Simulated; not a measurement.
# Ta2O5, PBEsol with spin-orbit coupling: a self-consistent calculation at fixed positions

Program: an electronic-structure code (development build), plane waves with its own PAW datasets. The cell is strained, with displaced atoms. It was generated, and needn't be a real material.

## Input

Lengths are in Å, energies in eV and positions fractional. Keys for the starting density, mixing and convergence are left out.

```yaml
crystal:
  lattice:
    - [2.58439371, 2.27254499, -0.00513913]
    - [2.59866358, -2.28841248, 0.08226307]
    - [1.73140089, 0.09787354, -5.59180612]
  atoms:
    - { symbol: Ta, position: [0.21729527, 0.21822826, 0.72756221] }
    - { symbol: Ta, position: [0.77493586, 0.78160229, 0.27013309] }
    - { symbol: O, position: [0.3365621, 0.02611467, 0.06713386] }
    - { symbol: O, position: [0.96592481, 0.64161817, 0.9374516] }
    - { symbol: O, position: [0.76528803, 0.41459217, 0.68193141] }
    - { symbol: O, position: [0.58491297, 0.23526567, 0.32606191] }
    - { symbol: O, position: [0.20594302, 0.79674059, 0.496227] }
kpoints:
  mp_grid: { grid: [5, 5, 3], shift: [0.0, 0.0, 0.0] }
magnetization:
  noncollinear: true
  spin_orbit: true
scf:
  occupations: { method: fermi_dirac }
hamiltonian:
  pseudopotentials: { kind: paw_fr }
  xc: pbesol
basis:
  ecutwfc: 420
```

## Result

- Free energy: -22462.3847 eV per cell, -3208.9121 eV per atom (its zero depends on the PAW datasets)
- Energy extrapolated to zero smearing: -22462.3816 eV per cell
- Valence electrons: 56
- k-points at the start of the run: 38
- Spin: spinor wavefunctions, with every site's spin moment under 0.01 μB

Electrons near each atom are the smooth valence density's integral over a sphere (radii in Å: Ta 1.40, O 0.95). The spheres may overlap, only waves up to 11 Å⁻¹ are summed, and the values aren't ionic charges.

| Atom | Electrons |
|---|---|
| Ta 1 | 12.23 |
| Ta 2 | 12.28 |
| O 3 | 5.74 |
| O 4 | 5.76 |
| O 5 | 6.04 |
| O 6 | 6.04 |
| O 7 | 5.83 |

Long-wave Fourier components of the smooth valence density, as its integral over the cell times exp(-iG·r), in electrons:

| h k l | d, Å | Re | Im |
|---|---|---|---|
| 0 0 1 | 5.614 | -2.80 | -0.19 |
| 0 1 0 | 3.389 | 2.30 | 0.31 |
| 1 0 0 | 3.333 | 2.43 | -0.45 |
| 1 0 1 | 3.184 | 11.1 | 5.82 |
| 0 1 1 | 3.138 | 10.8 | -5.59 |
| 0 0 2 | 2.807 | -6.55 | 0.13 |
| 0 1 -1 | 2.711 | -6.86 | 7.73 |
| 1 0 -1 | 2.627 | -5.21 | -7.23 |
| 1 1 1 | 2.556 | -1.33 | -0.57 |
| 1 1 0 | 2.487 | -7.67 | -0.82 |
| 1 0 2 | 2.420 | -1.91 | -8.05 |
| 0 1 2 | 2.361 | -1.68 | 7.05 |
| 1 -1 0 | 2.279 | -1.30 | -14.0 |
| 1 1 2 | 2.193 | -3.47 | 0.26 |

This state isn't known to be the ground state.
